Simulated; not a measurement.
# Ta2Be2, PBE: a self-consistent calculation at fixed positions

Program: an electronic-structure code (development build), plane waves with its own PAW datasets. The cell is a known structure type with other elements put in, at an estimated volume. It was generated, and needn't be a real material.

## Input

Lengths are in Å, energies in eV and positions fractional. Keys for the starting density, mixing and convergence are left out.

```yaml
crystal:
  lattice:
    - [3.341236, 0.0, 0.0]
    - [1.670618, -4.420815, 0.0]
    - [0.0, 0.0, -3.219867]
  atoms:
    - { symbol: Ta, position: [0.146, 0.708, 0.75] }
    - { symbol: Ta, position: [0.854, 0.292, 0.25] }
    - { symbol: Be, position: [0.44, 0.12, 0.75] }
    - { symbol: Be, position: [0.56, 0.88, 0.25] }
kpoints:
  mp_grid: { grid: [6, 4, 6], shift: [0.0, 0.0, 0.0] }
magnetization:
  spin_polarized: false
scf:
  occupations: { method: fermi_dirac }
  lower_state_search: "off"
hamiltonian:
  pseudopotentials: { kind: paw }
  xc: pbe
basis:
  ecutwfc: 420
```

## Result

- Free energy: -20050.3734 eV per cell, -5012.5933 eV per atom (its zero depends on the PAW datasets)
- Energy extrapolated to zero smearing: -20050.3294 eV per cell
- Valence electrons: 30
- k-points at the start of the run: 56
- Spin: not polarised

Electrons near each atom are the smooth valence density's integral over a sphere (radii in Å: Ta 1.40, Be 1.31). The spheres may overlap, only waves up to 11 Å⁻¹ are summed, and the values aren't ionic charges.

| Atom | Electrons |
|---|---|
| Ta 1 | 11.40 |
| Ta 2 | 11.40 |
| Be 3 | 2.98 |
| Be 4 | 2.98 |

Long-wave Fourier components of the smooth valence density, as its integral over the cell times exp(-iG·r), in electrons:

| h k l | d, Å | Re | Im |
|---|---|---|---|
| 0 1 0 | 4.421 | -2.99 | 0.00 |
| 1 0 0 | 3.126 | 6.96 | 0.00 |
| 1 1 0 | 3.126 | 6.96 | 0.00 |
| 0 1 1 | 2.603 | -9.82 | 0.00 |
| 0 1 -1 | 2.603 | 9.82 | 0.00 |
| 1 0 1 | 2.243 | 6.93 | 0.00 |
| 1 0 -1 | 2.243 | -6.93 | 0.00 |
| 1 1 1 | 2.243 | -6.93 | 0.00 |
| 1 1 -1 | 2.243 | 6.93 | 0.00 |
| 0 2 0 | 2.210 | -7.10 | 0.00 |
| 1 2 0 | 2.210 | -7.85 | 0.00 |
| 1 -1 0 | 2.210 | -7.85 | 0.00 |
| 0 2 1 | 1.822 | 2.84 | 0.00 |
| 0 2 -1 | 1.822 | -2.84 | 0.00 |

This state isn't known to be the ground state.
